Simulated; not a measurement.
# K2FeF6Na, PBE: a self-consistent calculation at fixed positions

Program: an electronic-structure code (development build), plane waves with its own PAW datasets. The cell is a known structure type with other elements put in, at an estimated volume. It was generated, and needn't be a real material.

## Input

Lengths are in Å, energies in eV and positions fractional. Keys for the starting density, mixing and convergence are left out.

```yaml
crystal:
  lattice:
    - [0.0, 4.163287, 4.163287]
    - [4.163287, 0.0, 4.163287]
    - [4.163287, 4.163287, 0.0]
  atoms:
    - { symbol: K, position: [0.25, 0.25, 0.25] }
    - { symbol: K, position: [0.75, 0.75, 0.75] }
    - { symbol: Fe, position: [0.0, 0.0, 0.0] }
    - { symbol: F, position: [0.7658, 0.2342, 0.2342] }
    - { symbol: F, position: [0.2342, 0.7658, 0.2342] }
    - { symbol: F, position: [0.2342, 0.7658, 0.7658] }
    - { symbol: F, position: [0.7658, 0.2342, 0.7658] }
    - { symbol: F, position: [0.2342, 0.2342, 0.7658] }
    - { symbol: F, position: [0.7658, 0.7658, 0.2342] }
    - { symbol: Na, position: [0.5, 0.5, 0.5] }
kpoints:
  mp_grid: { grid: [4, 4, 4], shift: [0.0, 0.0, 0.0] }
magnetization:
  spin_polarized: false
scf:
  occupations: { method: fermi_dirac }
  lower_state_search: "off"
hamiltonian:
  pseudopotentials: { kind: paw }
  xc: pbe
basis:
  ecutwfc: 420
```

## Result

- Free energy: -13900.9713 eV per cell, -1390.0971 eV per atom (its zero depends on the PAW datasets)
- Energy extrapolated to zero smearing: -13900.8384 eV per cell
- Valence electrons: 85
- k-points at the start of the run: 8
- Spin: not polarised

Electrons near each atom are the smooth valence density's integral over a sphere (radii in Å: K 1.40, Fe 1.40, F 0.96, Na 1.40). The spheres may overlap, only waves up to 11 Å⁻¹ are summed, and the values aren't ionic charges.

| Atom | Electrons |
|---|---|
| K 1 | 7.81 |
| K 2 | 7.81 |
| Fe 3 | 16.19 |
| F 4 | 6.69 |
| F 5 | 6.69 |
| F 6 | 6.69 |
| F 7 | 6.69 |
| F 8 | 6.69 |
| F 9 | 6.69 |
| Na 10 | 8.57 |

Long-wave Fourier components of the smooth valence density, as its integral over the cell times exp(-iG·r), in electrons:

| h k l | d, Å | Re | Im |
|---|---|---|---|
| 0 0 1 | 4.807 | 9.66 | 0.00 |
| 0 1 0 | 4.807 | 9.66 | 0.00 |
| 1 0 0 | 4.807 | 9.66 | 0.00 |
| 1 1 1 | 4.807 | 9.66 | 0.00 |
| 0 1 1 | 4.163 | 20.4 | 0.00 |
| 1 0 1 | 4.163 | 20.4 | 0.00 |
| 1 1 0 | 4.163 | 20.4 | 0.00 |
| 0 1 -1 | 2.944 | 17.2 | 0.00 |
| 1 0 -1 | 2.944 | 17.2 | 0.00 |
| 1 1 2 | 2.944 | 17.2 | 0.00 |
| 1 2 1 | 2.944 | 17.2 | 0.00 |
| 1 -1 0 | 2.944 | 17.2 | 0.00 |
| 2 1 1 | 2.944 | 17.2 | 0.00 |
| 0 1 2 | 2.511 | 2.99 | 0.00 |

This state isn't known to be the ground state.
